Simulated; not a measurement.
# Ru2N2, PBE +U: a self-consistent calculation at fixed positions

Program: an electronic-structure code (development build), plane waves with its own PAW datasets. The cell is a known structure type with other elements put in, at an estimated volume. It was generated, and needn't be a real material.

## Input

Lengths are in Å, energies in eV and positions fractional. Keys for the starting density, mixing and convergence are left out.

```yaml
crystal:
  lattice:
    - [4.32319789, 2.16159895, 2.16159895]
    - [2.16159895, 4.32319789, 2.16159895]
    - [2.16159895, 2.16159895, 4.32319789]
  symmetry: { detect: false, time_reversal: true }
  atoms:
    - { symbol: Ru, position: [0.0, 0.0, 0.0], spin: 5.0 }
    - { symbol: Ru, position: [0.5, 0.5, 0.5], spin: 5.0 }
    - { symbol: "N", position: [0.25, 0.25, 0.25] }
    - { symbol: "N", position: [0.75, 0.75, 0.75] }
kpoints:
  mp_grid: { grid: [7, 7, 7], shift: [0.0, 0.0, 0.0] }
magnetization:
  spin_polarized: true
scf:
  occupations: { method: fermi_dirac }
hamiltonian:
  pseudopotentials: { kind: paw }
  xc: pbe
  hubbard:
    projectors: all-electron-ortho-atomic
    sites: [{ species: Ru, l: d, u_eff: 3.16 }]
basis:
  ecutwfc: 420
```

## Result

- Free energy: -12516.4420 eV per cell, -3129.1105 eV per atom (its zero depends on the PAW datasets)
- Energy extrapolated to zero smearing: -12516.4139 eV per cell
- Valence electrons: 42
- k-points at the start of the run: 172
- Spin: collinear
- Total spin moment of the cell: about 2.3 μB

Electrons near each atom are the smooth valence density's integral over a sphere (radii in Å: Ru 1.40, N 1.02). The spheres may overlap, only waves up to 11 Å⁻¹ are summed, and the values aren't ionic charges. The spin moments are the program's own, from other spheres that don't overlap.

| Atom | Electrons | Spin moment, μB |
|---|---|---|
| Ru 1 | 15.34 | 0.85 |
| Ru 2 | 15.38 | 0.78 |
| N 3 | 4.94 | 0.15 |
| N 4 | 4.94 | 0.15 |

Long-wave Fourier components of the smooth valence density, as its integral over the cell times exp(-iG·r), in electrons:

| h k l | d, Å | Re | Im |
|---|---|---|---|
| 0 0 1 | 2.607 | -0.06 | 0.00 |
| 1 0 0 | 2.607 | -0.09 | 0.00 |
| 0 1 0 | 2.607 | -0.06 | 0.00 |
| 2 2 2 | 2.496 | 10.3 | 0.00 |
| 1 0 1 | 2.496 | 10.3 | 0.00 |
| 1 1 0 | 2.496 | 10.3 | 0.00 |
| 0 1 1 | 2.496 | 10.3 | 0.00 |
| 1 1 2 | 2.162 | 17.7 | 0.00 |
| 2 1 1 | 2.162 | 17.7 | 0.00 |
| 1 2 1 | 2.162 | 17.7 | 0.00 |
| 2 1 2 | 1.984 | 0.06 | 0.00 |
| 1 2 2 | 1.984 | 0.11 | 0.00 |
| 2 2 1 | 1.984 | 0.06 | 0.00 |
| 3 3 3 | 1.664 | 0.06 | 0.00 |

This state isn't known to be the ground state.
